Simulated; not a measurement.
# O2KRh, PBE: a self-consistent calculation at fixed positions

Program: an electronic-structure code (development build), plane waves with its own PAW datasets. The cell is a known structure type with other elements put in, at an estimated volume. It was generated, and needn't be a real material.

## Input

Lengths are in Å, energies in eV and positions fractional. Keys for the starting density, mixing and convergence are left out.

```yaml
crystal:
  lattice:
    - [1.699038, 2.942816, 0.0]
    - [-1.699038, 2.942816, 0.0]
    - [0.0, -1.961877, 5.578932]
  atoms:
    - { symbol: O, position: [0.25, 0.25, 0.75] }
    - { symbol: O, position: [0.75, 0.75, 0.25] }
    - { symbol: K, position: [0.5, 0.5, 0.5] }
    - { symbol: Rh, position: [0.0, 0.0, 0.0] }
kpoints:
  mp_grid: { grid: [6, 6, 3], shift: [0.0, 0.0, 0.5] }
magnetization:
  spin_polarized: false
scf:
  occupations: { method: fermi_dirac }
  lower_state_search: "off"
hamiltonian:
  pseudopotentials: { kind: paw }
  xc: pbe
basis:
  ecutwfc: 420
```

## Result

- Free energy: -9072.0703 eV per cell, -2268.0176 eV per atom (its zero depends on the PAW datasets)
- Energy extrapolated to zero smearing: -9072.0621 eV per cell
- Valence electrons: 38
- k-points at the start of the run: 34
- Spin: not polarised

Electrons near each atom are the smooth valence density's integral over a sphere (radii in Å: O 0.95, K 1.40, Rh 1.40). The spheres may overlap, only waves up to 11 Å⁻¹ are summed, and the values aren't ionic charges.

| Atom | Electrons |
|---|---|
| O 1 | 5.46 |
| O 2 | 5.46 |
| K 3 | 8.12 |
| Rh 4 | 15.63 |

Long-wave Fourier components of the smooth valence density, as the integral over the cell of the density times exp(-iG·r), in electrons:

| h k l | d, Å | Re | Im |
|---|---|---|---|
| 0 0 1 | 5.579 | 7.18 | 0.00 |
| 0 1 0 | 2.898 | 5.35 | 0.00 |
| 1 0 0 | 2.898 | 5.35 | 0.00 |
| 1 1 -1 | 2.898 | 5.35 | 0.00 |
| 0 0 2 | 2.789 | 6.28 | 0.00 |
| 0 1 -1 | 2.776 | 6.26 | 0.00 |
| 1 1 0 | 2.776 | 6.26 | 0.00 |
| 1 0 -1 | 2.776 | 6.26 | 0.00 |
| 0 1 1 | 2.407 | 19.9 | 0.00 |
| 1 0 1 | 2.407 | 19.9 | 0.00 |
| 1 1 -2 | 2.407 | 19.9 | 0.00 |
| 0 1 -2 | 2.210 | 4.28 | 0.00 |
| 1 0 -2 | 2.210 | 4.28 | 0.00 |
| 1 1 1 | 2.210 | 4.28 | 0.00 |

This state isn't known to be the ground state.
